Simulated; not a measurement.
# Na5, r2SCAN: a self-consistent calculation at fixed positions

Program: an electronic-structure code (development build), plane waves with its own PAW datasets. The system is an isolated atom, molecule or cluster in a periodic box.

## Input

Lengths are in Å, energies in eV and positions fractional. Keys for the starting density, mixing and convergence are left out.

```yaml
crystal:
  lattice:
    - [14.588271, 0.0, 0.0]
    - [0.0, 14.934837, 0.0]
    - [0.0, 0.0, 17.235159]
  atoms:
    - { symbol: Na, position: [0.408395221, 0.421829569, 0.493042617] }
    - { symbol: Na, position: [0.404651561, 0.513357107, 0.338652263] }
    - { symbol: Na, position: [0.421376632, 0.390812807, 0.661347737] }
    - { symbol: Na, position: [0.400097134, 0.609187193, 0.544237685] }
    - { symbol: Na, position: [0.599902866, 0.588793025, 0.550120028] }
kpoints:
  mp_grid: { grid: [1, 1, 1], shift: [0.0, 0.0, 0.0] }
magnetization:
  spin_polarized: false
scf:
  occupations: { method: gaussian, width: 0.0103 }
  lower_state_search: "off"
hamiltonian:
  pseudopotentials: { kind: paw }
  xc: r2scan
basis:
  ecutwfc: 500
```

## Result

- Free energy: -7439.1775 eV per cell, -1487.8355 eV per atom (its zero depends on the PAW datasets)
- Energy extrapolated to zero smearing: -7439.1746 eV per cell
- Valence electrons: 45
- k-points at the start of the run: 1
- Spin: not polarised

Electrons near each atom are the smooth valence density's integral over a sphere (radii in Å: Na 1.40). The spheres may overlap, only waves up to 11 Å⁻¹ are summed, and the values aren't ionic charges.

| Atom | Electrons |
|---|---|
| Na 1 | 8.25 |
| Na 2 | 8.21 |
| Na 3 | 8.21 |
| Na 4 | 8.19 |
| Na 5 | 8.17 |

Long-wave Fourier components of the smooth valence density, as its integral over the cell times exp(-iG·r), in electrons:

| h k l | d, Å | Re | Im |
|---|---|---|---|
| 0 0 1 | 17.235 | -35.1 | 4.74 |
| 0 1 0 | 14.935 | -37.7 | 1.18 |
| 1 0 0 | 14.588 | -36.7 | -14.0 |
| 0 1 1 | 11.287 | 31.5 | -5.11 |
| 0 1 -1 | 11.287 | 27.1 | -0.80 |
| 1 0 1 | 11.135 | 27.5 | 5.43 |
| 1 0 -1 | 11.135 | 29.7 | 13.8 |
| 1 1 0 | 10.436 | 26.9 | 11.3 |
| 1 -1 0 | 10.436 | 34.7 | 12.4 |
| 1 1 1 | 8.927 | -21.2 | -6.33 |
| 1 1 -1 | 8.927 | -20.8 | -5.61 |
| 1 -1 1 | 8.927 | -22.8 | -5.80 |
| 1 -1 -1 | 8.927 | -30.6 | -14.6 |
| 0 0 2 | 8.618 | 15.0 | -8.58 |

This state isn't known to be the ground state.
